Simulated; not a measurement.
# ScCu, r2SCAN +U: a self-consistent calculation at fixed positions

Program: an electronic-structure code (development build), plane waves with its own PAW datasets. The cell matches entry 1523972 of the Crystallography Open Database, at 1.025 times its volume per atom.

## Input

Lengths are in Å, energies in eV and positions fractional. Keys for the starting density, mixing and convergence are left out.

```yaml
crystal:
  lattice:
    - [3.283267, 0.0, 0.0]
    - [0.0, 3.283267, 0.0]
    - [0.0, 0.0, 3.283267]
  atoms:
    - { symbol: Sc, position: [0.5, 0.5, 0.5] }
    - { symbol: Cu, position: [0.0, 0.0, 0.0] }
kpoints:
  mp_grid: { grid: [6, 6, 6], shift: [0.5, 0.5, 0.5] }
magnetization:
  spin_polarized: false
scf:
  occupations: { method: fermi_dirac }
  lower_state_search: "off"
hamiltonian:
  pseudopotentials: { kind: paw }
  xc: r2scan
  hubbard:
    projectors: all-electron-ortho-atomic
    sites: [{ species: Cu, l: d, u: 3.44, j: 0.91 }]
basis:
  ecutwfc: 500
```

## Result

- Free energy: -8772.0590 eV per cell, -4386.0295 eV per atom (its zero depends on the PAW datasets)
- Energy extrapolated to zero smearing: -8772.0307 eV per cell
- Valence electrons: 30
- k-points at the start of the run: 10
- Spin: not polarised

Electrons near each atom are the smooth valence density's integral over a sphere (radii in Å: Sc 1.40, Cu 1.40). The spheres may overlap, only waves up to 11 Å⁻¹ are summed, and the values aren't ionic charges.

| Atom | Electrons |
|---|---|
| Sc 1 | 9.35 |
| Cu 2 | 18.60 |

Eigenvalues of the Hubbard occupation matrices (for one spin):

- Cu 2 3d: 0.97 0.97 0.97 0.98 0.98

Long-wave Fourier components of the smooth valence density, as its integral over the cell times exp(-iG·r), in electrons:

| h k l | d, Å | Re | Im |
|---|---|---|---|
| 0 0 1 | 3.283 | 8.49 | 0.00 |
| 0 1 0 | 3.283 | 8.49 | 0.00 |
| 1 0 0 | 3.283 | 8.49 | 0.00 |
| 0 1 1 | 2.322 | 17.5 | 0.00 |
| 0 1 -1 | 2.322 | 17.5 | 0.00 |
| 1 0 1 | 2.322 | 17.5 | 0.00 |
| 1 0 -1 | 2.322 | 17.5 | 0.00 |
| 1 1 0 | 2.322 | 17.5 | 0.00 |
| 1 -1 0 | 2.322 | 17.5 | 0.00 |
| 1 1 1 | 1.896 | 7.00 | 0.00 |
| 1 1 -1 | 1.896 | 7.00 | 0.00 |
| 1 -1 1 | 1.896 | 7.00 | 0.00 |
| 1 -1 -1 | 1.896 | 7.00 | 0.00 |
| 0 0 2 | 1.642 | 12.4 | 0.00 |

This state isn't known to be the ground state.
